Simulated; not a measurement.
# F6PtMn, r2SCAN +U: a self-consistent calculation at fixed positions

Program: an electronic-structure code (development build), plane waves with its own PAW datasets. The cell is strained, with displaced atoms. It was generated, and needn't be a real material.

## Input

Lengths are in Å, energies in eV and positions fractional. Keys for the starting density, mixing and convergence are left out.

```yaml
crystal:
  lattice:
    - [5.096777, -0.043424, 0.023673]
    - [-2.585995, 4.426723, -0.011248]
    - [0.047131, -2.936037, 4.809785]
  atoms:
    - { symbol: F, position: [0.259935, 0.892887, 0.728325] }
    - { symbol: F, position: [0.873867, 0.101855, 0.767794] }
    - { symbol: F, position: [0.608493, 0.438463, 0.754082] }
    - { symbol: F, position: [0.761794, 0.089842, 0.23169] }
    - { symbol: F, position: [0.158641, 0.904485, 0.245897] }
    - { symbol: F, position: [0.305982, 0.4987, 0.268561] }
    - { symbol: Pt, position: [0.96965, 0.964929, 0.956237] }
    - { symbol: Mn, position: [0.489177, 0.988017, 0.50957] }
kpoints:
  mp_grid: { grid: [4, 5, 4], shift: [0.5, 0.5, 0.0] }
magnetization:
  spin_polarized: true
scf:
  occupations: { method: methfessel_paxton, width: 0.0179 }
hamiltonian:
  pseudopotentials: { kind: paw }
  xc: r2scan
  hubbard:
    projectors: all-electron-ortho-atomic
    sites: [{ species: Mn, l: d, u_eff: 3.37 }]
basis:
  ecutwfc: 500
```

## Result

- Free energy: -21295.1357 eV per cell, -2661.8920 eV per atom (its zero depends on the PAW datasets)
- Energy extrapolated to zero smearing: -21295.1357 eV per cell
- Valence electrons: 75
- k-points at the start of the run: 40
- Spin: collinear
- Total spin moment of the cell: about 5.0 μB

Electrons near each atom are the smooth valence density's integral over a sphere (radii in Å: F 0.96, Pt 1.40, Mn 1.40). The spheres may overlap, only waves up to 11 Å⁻¹ are summed, and the values aren't ionic charges. The spin moments are the program's own, from other spheres that don't overlap.

| Atom | Electrons | Spin moment, μB |
|---|---|---|
| F 1 | 6.85 | 0.03 |
| F 2 | 6.96 | 0.02 |
| F 3 | 6.79 | 0.05 |
| F 4 | 6.76 | 0.02 |
| F 5 | 6.74 | 0.02 |
| F 6 | 6.75 | 0.01 |
| Pt 7 | 17.65 | 0.26 |
| Mn 8 | 15.32 | 3.53 |

Eigenvalues of the Hubbard occupation matrices (spin up; spin down):

- Mn 8 3d: 0.71 0.96 0.99 0.99 1.00; 0.04 0.04 0.05 0.09 0.13

Long-wave Fourier components of the smooth valence density, as its integral over the cell times exp(-iG·r), in electrons:

| h k l | d, Å | Re | Im |
|---|---|---|---|
| 0 0 1 | 4.810 | 1.43 | 4.41 |
| 1 -1 0 | 4.238 | 0.23 | 0.81 |
| 0 1 -1 | 4.212 | 0.38 | -3.40 |
| 1 0 0 | 4.200 | 2.05 | -1.11 |
| 1 -1 1 | 3.797 | 32.3 | 3.80 |
| 0 1 0 | 3.760 | 31.5 | 1.65 |
| 1 0 -1 | 3.730 | 31.1 | 5.55 |
| 1 0 1 | 2.796 | 13.3 | 4.67 |
| 0 1 -2 | 2.790 | 11.0 | 3.22 |
| 1 -1 -1 | 2.790 | 11.8 | -2.18 |
| 1 -2 1 | 2.563 | 3.66 | 1.49 |
| 2 -1 0 | 2.548 | 7.55 | 6.57 |
| 1 1 -1 | 2.526 | 7.14 | 0.30 |
| 1 -1 2 | 2.429 | -2.73 | 6.80 |

This state isn't known to be the ground state.
